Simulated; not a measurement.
# Eu2In6, PBE: a self-consistent calculation at fixed positions

Program: an electronic-structure code (development build), plane waves with its own PAW datasets. The cell is a known structure type with other elements put in, at an estimated volume. It was generated, and needn't be a real material.

## Input

Lengths are in Å, energies in eV and positions fractional. Keys for the starting density, mixing and convergence are left out.

```yaml
crystal:
  lattice:
    - [4.67980525, 4.67980525, 0.0]
    - [4.67980525, -4.67980525, 0.0]
    - [0.0, 0.0, 4.67980525]
  atoms:
    - { symbol: Eu, position: [0.0, 0.0, 0.0], spin: 7.0 }
    - { symbol: Eu, position: [0.5, 0.5, 0.0], spin: -7.0 }
    - { symbol: In, position: [0.25, 0.75, 0.5], spin: 0.0 }
    - { symbol: In, position: [0.75, 0.25, 0.5], spin: 0.0 }
    - { symbol: In, position: [0.25, 0.25, 0.5], spin: 0.0 }
    - { symbol: In, position: [0.75, 0.75, 0.5], spin: 0.0 }
    - { symbol: In, position: [0.0, 0.5, 0.0], spin: 0.0 }
    - { symbol: In, position: [0.5, 0.0, 0.0], spin: 0.0 }
kpoints:
  mp_grid: { grid: [3, 3, 4], shift: [0.5, 0.5, 0.5] }
magnetization:
  spin_polarized: true
scf:
  occupations: { method: gaussian, width: 0.0119 }
hamiltonian:
  pseudopotentials: { kind: paw }
  xc: pbe
basis:
  ecutwfc: 420
```

## Result

- Free energy: -51123.3449 eV per cell, -6390.4181 eV per atom (its zero depends on the PAW datasets)
- Energy extrapolated to zero smearing: -51123.3444 eV per cell
- Valence electrons: 112
- k-points at the start of the run: 6
- Spin: collinear
- Total spin moment of the cell: about 0.0 μB

Electrons near each atom are the smooth valence density's integral over a sphere (radii in Å: Eu 1.40, In 1.40). The spheres may overlap, only waves up to 11 Å⁻¹ are summed, and the values aren't ionic charges. The spin moments are the program's own, from other spheres that don't overlap.

| Atom | Electrons | Spin moment, μB |
|---|---|---|
| Eu 1 | 14.87 | 6.75 |
| Eu 2 | 14.86 | -6.75 |
| In 3 | 11.44 | 0.00 |
| In 4 | 11.44 | 0.00 |
| In 5 | 11.44 | 0.00 |
| In 6 | 11.44 | 0.00 |
| In 7 | 11.45 | 0.00 |
| In 8 | 11.45 | 0.00 |

Long-wave Fourier components of the smooth valence density, as its integral over the cell times exp(-iG·r), in electrons:

| h k l | d, Å | Re | Im |
|---|---|---|---|
| 0 0 1 | 4.680 | 5.91 | 0.00 |
| 1 1 0 | 4.680 | 5.89 | 0.00 |
| 1 -1 0 | 4.680 | 5.89 | 0.00 |
| 0 2 0 | 3.309 | 4.52 | 0.00 |
| 1 1 1 | 3.309 | 4.51 | 0.00 |
| 1 1 -1 | 3.309 | 4.51 | 0.00 |
| 1 -1 1 | 3.309 | 4.51 | 0.00 |
| 1 -1 -1 | 3.309 | 4.51 | 0.00 |
| 2 0 0 | 3.309 | 4.52 | 0.00 |
| 0 2 1 | 2.702 | 58.3 | 0.00 |
| 0 2 -1 | 2.702 | 58.3 | 0.00 |
| 2 0 1 | 2.702 | 58.3 | 0.00 |
| 2 0 -1 | 2.702 | 58.3 | 0.00 |
| 0 0 2 | 2.340 | 49.9 | 0.00 |

This state isn't known to be the ground state.
